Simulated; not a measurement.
# Si4Er4Ni2, PBE +U: a self-consistent calculation at fixed positions

Program: an electronic-structure code (development build), plane waves with its own PAW datasets. The cell is a known structure type with other elements put in, at an estimated volume. It was generated, and needn't be a real material.

## Input

Lengths are in Å, energies in eV and positions fractional. Keys for the starting density, mixing and convergence are left out.

```yaml
crystal:
  lattice:
    - [0.0, 0.0, 7.91813741]
    - [4.20928681, -2.8224772, 1.97953435]
    - [4.20928681, 2.8224772, -1.97953435]
  atoms:
    - { symbol: Si, position: [0.395, 0.71, 0.29], spin: 0.0 }
    - { symbol: Si, position: [0.895, 0.71, 0.29], spin: 0.0 }
    - { symbol: Si, position: [0.105, 0.29, 0.71], spin: 0.0 }
    - { symbol: Si, position: [0.605, 0.29, 0.71], spin: 0.0 }
    - { symbol: Er, position: [0.25, 0.71218, 0.71218], spin: 3.0 }
    - { symbol: Er, position: [0.75, 0.71218, 0.71218], spin: 3.0 }
    - { symbol: Er, position: [0.25, 0.28782, 0.28782], spin: 3.0 }
    - { symbol: Er, position: [0.75, 0.28782, 0.28782], spin: 3.0 }
    - { symbol: Ni, position: [0.0, 0.0, 0.0], spin: 2.0 }
    - { symbol: Ni, position: [0.5, 0.0, 0.0], spin: 2.0 }
kpoints:
  mp_grid: { grid: [3, 4, 4], shift: [0.5, 0.5, 0.5] }
magnetization:
  spin_polarized: true
scf:
  occupations: { method: gaussian, width: 0.0319 }
hamiltonian:
  pseudopotentials: { kind: paw }
  xc: pbe
  hubbard:
    projectors: all-electron-ortho-atomic
    sites:
      - { species: Er, l: f, u_eff: 5.26 }
      - { species: Ni, l: d, u_eff: 4.81 }
basis:
  ecutwfc: 420
```

## Result

- Free energy: -62570.9724 eV per cell, -6257.0972 eV per atom (its zero depends on the PAW datasets)
- Energy extrapolated to zero smearing: -62570.9707 eV per cell
- Valence electrons: 140
- k-points at the start of the run: 16
- Spin: collinear
- Total spin moment of the cell: about 14.6 μB

Electrons near each atom are the smooth valence density's integral over a sphere (radii in Å: Si 1.40, Er 1.40, Ni 1.38). The spheres may overlap, only waves up to 11 Å⁻¹ are summed, and the values aren't ionic charges. The spin moments are the program's own, from other spheres that don't overlap.

| Atom | Electrons | Spin moment, μB |
|---|---|---|
| Si 1 | 3.58 | -0.01 |
| Si 2 | 3.58 | -0.01 |
| Si 3 | 3.58 | -0.01 |
| Si 4 | 3.58 | -0.01 |
| Er 5 | 19.90 | 3.10 |
| Er 6 | 19.90 | 3.10 |
| Er 7 | 19.90 | 3.10 |
| Er 8 | 19.90 | 3.10 |
| Ni 9 | 17.51 | 0.80 |
| Ni 10 | 17.51 | 0.80 |

Long-wave Fourier components of the smooth valence density, as its integral over the cell times exp(-iG·r), in electrons:

| h k l | d, Å | Re | Im |
|---|---|---|---|
| 0 0 1 | 4.689 | 12.4 | 0.00 |
| 0 1 0 | 4.689 | 12.4 | 0.00 |
| 0 1 1 | 4.209 | -21.7 | 0.00 |
| 2 0 -1 | 3.583 | 37.7 | 0.00 |
| 2 1 0 | 3.583 | 37.7 | 0.00 |
| 2 0 0 | 3.241 | -30.6 | 0.00 |
| 2 1 -1 | 3.241 | -30.6 | 0.00 |
| 0 1 -1 | 2.822 | 78.0 | 0.00 |
| 2 1 1 | 2.568 | 71.2 | 0.00 |
| 2 -1 -1 | 2.568 | 71.2 | 0.00 |
| 2 0 -2 | 2.568 | 71.2 | 0.00 |
| 2 2 0 | 2.568 | 71.2 | 0.00 |
| 0 1 2 | 2.513 | 57.0 | 0.00 |
| 0 2 1 | 2.513 | 57.0 | 0.00 |

This state isn't known to be the ground state. An open f shell has many self-consistent states, and a run often ends in a higher one.
